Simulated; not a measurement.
# AlTiCu2, PBE: a self-consistent calculation at fixed positions

Program: an electronic-structure code (development build), plane waves with its own PAW datasets. The cell is strained, with displaced atoms. It was generated, and needn't be a real material.

## Input

Lengths are in Å, energies in eV and positions fractional. Keys for the starting density, mixing and convergence are left out.

```yaml
crystal:
  lattice:
    - [-0.009352, 3.037058, 3.000422]
    - [2.963704, -0.026926, 3.017995]
    - [2.973818, 3.064745, -0.037039]
  atoms:
    - { symbol: Al, position: [0.015778, 0.005599, 0.015608] }
    - { symbol: Ti, position: [0.464387, 0.470785, 0.549706] }
    - { symbol: Cu, position: [0.230755, 0.2744, 0.263815] }
    - { symbol: Cu, position: [0.755052, 0.767119, 0.743955] }
kpoints:
  mp_grid: { grid: [5, 5, 5], shift: [0.0, 0.0, 0.0] }
magnetization:
  spin_polarized: false
scf:
  occupations: { method: fermi_dirac }
  lower_state_search: "off"
hamiltonian:
  pseudopotentials: { kind: paw }
  xc: pbe
basis:
  ecutwfc: 420
```

## Result

- Free energy: -16288.4981 eV per cell, -4072.1245 eV per atom (its zero depends on the PAW datasets)
- Energy extrapolated to zero smearing: -16288.4726 eV per cell
- Valence electrons: 53
- k-points at the start of the run: 63
- Spin: not polarised

Electrons near each atom are the smooth valence density's integral over a sphere (radii in Å: Al 1.40, Ti 1.40, Cu 1.40). The spheres may overlap, only waves up to 11 Å⁻¹ are summed, and the values aren't ionic charges.

| Atom | Electrons |
|---|---|
| Al 1 | 2.37 |
| Ti 2 | 11.02 |
| Cu 3 | 18.82 |
| Cu 4 | 18.83 |

Long-wave Fourier components of the smooth valence density, as the integral over the cell of the density times exp(-iG·r), in electrons:

| h k l | d, Å | Re | Im |
|---|---|---|---|
| 0 0 1 | 3.517 | -8.81 | 2.50 |
| 0 1 0 | 3.501 | -7.82 | -1.46 |
| 1 0 0 | 3.475 | -4.67 | -1.82 |
| 1 1 1 | 3.461 | -6.93 | -1.03 |
| 1 0 1 | 3.064 | -21.5 | -1.39 |
| 1 1 0 | 3.027 | -21.9 | 5.39 |
| 0 1 1 | 2.973 | -20.9 | 3.47 |
| 0 1 -1 | 2.173 | 28.5 | -0.05 |
| 2 1 1 | 2.134 | 28.5 | 0.08 |
| 1 1 2 | 2.134 | 28.5 | -4.27 |
| 1 -1 0 | 2.134 | 28.4 | 4.33 |
| 1 0 -1 | 2.128 | 27.8 | 4.24 |
| 1 2 1 | 2.115 | 27.7 | -4.21 |
| 1 0 2 | 1.851 | -3.15 | 1.74 |

This state isn't known to be the ground state.
